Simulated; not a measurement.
# O8S2Cd2, a composed functional: a self-consistent calculation at fixed positions

Program: an electronic-structure code (development build), plane waves with its own PAW datasets. The cell is strained, with displaced atoms. It was generated, and needn't be a real material.

## Input

Lengths are in Å, energies in eV and positions fractional. Keys for the starting density, mixing and convergence are left out.

```yaml
crystal:
  lattice:
    - [4.679139, 0.244598, 0.025124]
    - [0.245686, 4.779023, 0.024294]
    - [0.035068, 0.033759, 6.659697]
  atoms:
    - { symbol: O, position: [0.370116, 0.655025, 0.007058] }
    - { symbol: O, position: [0.645637, 0.168559, 0.504552] }
    - { symbol: S, position: [0.667402, 0.734647, 0.992267] }
    - { symbol: S, position: [0.332381, 0.238626, 0.500891] }
    - { symbol: O, position: [0.694097, 0.046327, 0.002139] }
    - { symbol: O, position: [0.301956, 0.552047, 0.501382] }
    - { symbol: Cd, position: [0.131216, 0.246652, 0.005173] }
    - { symbol: Cd, position: [0.853002, 0.759657, 0.502996] }
    - { symbol: O, position: [0.802031, 0.597287, 0.185715] }
    - { symbol: O, position: [0.810111, 0.597394, 0.811457] }
    - { symbol: O, position: [0.197813, 0.1023, 0.681152] }
    - { symbol: O, position: [0.189799, 0.0983, 0.327266] }
kpoints:
  mp_grid: { grid: [4, 4, 3], shift: [0.5, 0.5, 0.5] }
magnetization:
  spin_polarized: false
scf:
  occupations: { method: fermi_dirac }
  lower_state_search: "off"
hamiltonian:
  pseudopotentials: { kind: paw }
  xc: { exchange: b88, correlation: lyp }
basis:
  ecutwfc: 420
```

## Result

- Free energy: -22902.6643 eV per cell, -1908.5554 eV per atom (its zero depends on the PAW datasets)
- Energy extrapolated to zero smearing: -22902.6643 eV per cell
- Valence electrons: 100
- k-points at the start of the run: 24
- Spin: not polarised

Electrons near each atom are the smooth valence density's integral over a sphere (radii in Å: O 0.95, S 1.32, Cd 1.40). The spheres may overlap, only waves up to 11 Å⁻¹ are summed, and the values aren't ionic charges.

| Atom | Electrons |
|---|---|
| O 1 | 5.93 |
| O 2 | 5.98 |
| S 3 | 9.54 |
| S 4 | 9.63 |
| O 5 | 5.88 |
| O 6 | 5.91 |
| Cd 7 | 18.51 |
| Cd 8 | 18.66 |
| O 9 | 5.87 |
| O 10 | 5.93 |
| O 11 | 5.89 |
| O 12 | 5.87 |

Long-wave Fourier components of the smooth valence density, as the integral over the cell of the density times exp(-iG·r), in electrons:

| h k l | d, Å | Re | Im |
|---|---|---|---|
| 0 0 1 | 6.659 | -0.67 | 0.04 |
| 0 1 0 | 4.760 | 0.80 | -0.24 |
| 1 0 0 | 4.660 | 14.2 | 1.33 |
| 0 1 1 | 3.889 | -4.17 | -13.8 |
| 0 1 -1 | 3.855 | -3.21 | -14.0 |
| 1 0 1 | 3.836 | -0.19 | -8.41 |
| 1 0 -1 | 3.801 | 1.03 | -8.18 |
| 1 1 0 | 3.516 | -27.7 | -3.51 |
| 0 0 2 | 3.330 | 40.1 | -1.98 |
| 1 -1 0 | 3.170 | 27.8 | -0.70 |
| 1 1 1 | 3.128 | -2.09 | -23.6 |
| 1 1 -1 | 3.091 | -0.69 | -22.3 |
| 1 -1 1 | 2.863 | -1.74 | 20.5 |
| 1 -1 -1 | 2.862 | -3.37 | 20.9 |

This state isn't known to be the ground state.
